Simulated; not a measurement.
# PaO2, a composed functional: a self-consistent calculation at fixed positions

Program: an electronic-structure code (development build), plane waves with its own PAW datasets. The cell matches entry 9009026 of the Crystallography Open Database, at 1.022 times its volume per atom.

## Input

Lengths are in Å, energies in eV and positions fractional. Keys for the starting density, mixing and convergence are left out.

```yaml
crystal:
  lattice:
    - [0.0, 2.772621, 2.772621]
    - [2.772621, 0.0, 2.772621]
    - [2.772621, 2.772621, 0.0]
  atoms:
    - { symbol: Pa, position: [0.0, 0.0, 0.0] }
    - { symbol: O, position: [0.25, 0.25, 0.25] }
    - { symbol: O, position: [0.75, 0.75, 0.75] }
kpoints:
  mp_grid: { grid: [6, 6, 6], shift: [0.0, 0.0, 0.0] }
magnetization:
  spin_polarized: false
scf:
  occupations: { method: fermi_dirac }
  lower_state_search: "off"
hamiltonian:
  pseudopotentials: { kind: paw }
  xc: { exchange: { slater: 0.19, rpbe: 0.81 }, correlation: pbesol }
basis:
  ecutwfc: 420
```

## Result

- Free energy: -14728.8781 eV per cell, -4909.6260 eV per atom (its zero depends on the PAW datasets)
- Energy extrapolated to zero smearing: -14728.8141 eV per cell
- Valence electrons: 25
- k-points at the start of the run: 16
- Spin: not polarised

Electrons near each atom are the smooth valence density's integral over a sphere (radii in Å: Pa 1.40, O 0.95). The spheres may overlap, only waves up to 11 Å⁻¹ are summed, and the values aren't ionic charges.

| Atom | Electrons |
|---|---|
| Pa 1 | 9.73 |
| O 2 | 5.72 |
| O 3 | 5.72 |

Long-wave Fourier components of the smooth valence density, as its integral over the cell times exp(-iG·r), in electrons:

| h k l | d, Å | Re | Im |
|---|---|---|---|
| 0 1 0 | 3.201 | 5.31 | 0.00 |
| 1 0 0 | 3.201 | 5.31 | 0.00 |
| 1 1 1 | 3.201 | 5.31 | 0.00 |
| 0 0 1 | 3.201 | 5.31 | 0.00 |
| 0 1 1 | 2.773 | -4.44 | 0.00 |
| 1 0 1 | 2.773 | -4.44 | 0.00 |
| 1 1 0 | 2.773 | -4.44 | 0.00 |
| 1 -1 0 | 1.960 | 7.49 | 0.00 |
| 0 1 -1 | 1.960 | 7.49 | 0.00 |
| 1 0 -1 | 1.960 | 7.49 | 0.00 |
| 1 1 2 | 1.960 | 7.49 | 0.00 |
| 1 2 1 | 1.960 | 7.49 | 0.00 |
| 2 1 1 | 1.960 | 7.49 | 0.00 |
| 0 2 1 | 1.672 | 0.70 | 0.00 |

This state isn't known to be the ground state.
